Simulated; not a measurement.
# Li6As2, PBE: a self-consistent calculation at fixed positions

Program: an electronic-structure code (development build), plane waves with its own PAW datasets. The cell is a crystal's, with a point defect. It was generated, and needn't be a real material.

## Input

Lengths are in Å, energies in eV and positions fractional. Keys for the starting density, mixing and convergence are left out.

```yaml
crystal:
  lattice:
    - [2.168211, 3.785568, -0.012532]
    - [-2.181108, 3.793014, -0.012438]
    - [-0.000168, -0.025665, 7.797178]
  atoms:
    - { symbol: Li, position: [0.342317, 0.324981, 0.257616] }
    - { symbol: As, position: [0.683288, 0.66007, 0.75024] }
    - { symbol: Li, position: [0.964276, 0.990276, 0.238095] }
    - { symbol: Li, position: [0.993697, 0.975528, 0.745682] }
    - { symbol: Li, position: [0.324455, 0.357236, 0.595191] }
    - { symbol: As, position: [0.642636, 0.654249, 0.098408] }
    - { symbol: Li, position: [0.319921, 0.343062, 0.920293] }
    - { symbol: Li, position: [0.676874, 0.655684, 0.400691] }
kpoints:
  mp_grid: { grid: [5, 5, 3], shift: [0.0, 0.5, 0.5] }
magnetization:
  spin_polarized: false
scf:
  occupations: { method: methfessel_paxton, width: 0.2555 }
  lower_state_search: "off"
hamiltonian:
  pseudopotentials: { kind: paw }
  xc: pbe
basis:
  ecutwfc: 420
```

## Result

- Free energy: -10943.7164 eV per cell, -1367.9646 eV per atom (its zero depends on the PAW datasets)
- Energy extrapolated to zero smearing: -10943.7199 eV per cell
- Valence electrons: 48
- k-points at the start of the run: 38
- Spin: not polarised

Electrons near each atom are the smooth valence density's integral over a sphere (radii in Å: Li 1.40, As 1.40). The spheres may overlap, only waves up to 11 Å⁻¹ are summed, and the values aren't ionic charges.

| Atom | Electrons |
|---|---|
| Li 1 | 2.78 |
| As 2 | 14.09 |
| Li 3 | 2.74 |
| Li 4 | 2.90 |
| Li 5 | 2.69 |
| As 6 | 14.05 |
| Li 7 | 2.66 |
| Li 8 | 2.82 |

Long-wave Fourier components of the smooth valence density, as its integral over the cell times exp(-iG·r), in electrons:

| h k l | d, Å | Re | Im |
|---|---|---|---|
| 0 0 1 | 7.797 | 9.38 | 4.42 |
| 0 0 2 | 3.898 | -11.8 | -9.56 |
| 1 1 0 | 3.789 | -9.68 | -15.9 |
| 0 1 0 | 3.778 | -13.1 | 16.2 |
| 1 0 0 | 3.767 | -11.6 | 16.4 |
| 1 1 -1 | 3.417 | -3.97 | -3.61 |
| 0 1 -1 | 3.404 | -0.64 | 7.84 |
| 1 1 1 | 3.399 | 0.17 | -10.7 |
| 1 0 -1 | 3.396 | -1.29 | 5.21 |
| 0 1 1 | 3.396 | -7.24 | 3.96 |
| 1 0 1 | 3.387 | -8.09 | 5.75 |
| 1 1 -2 | 2.726 | 7.73 | 2.27 |
| 0 1 -2 | 2.717 | -6.60 | -8.93 |
| 1 0 -2 | 2.713 | -6.97 | -10.6 |

This state isn't known to be the ground state.
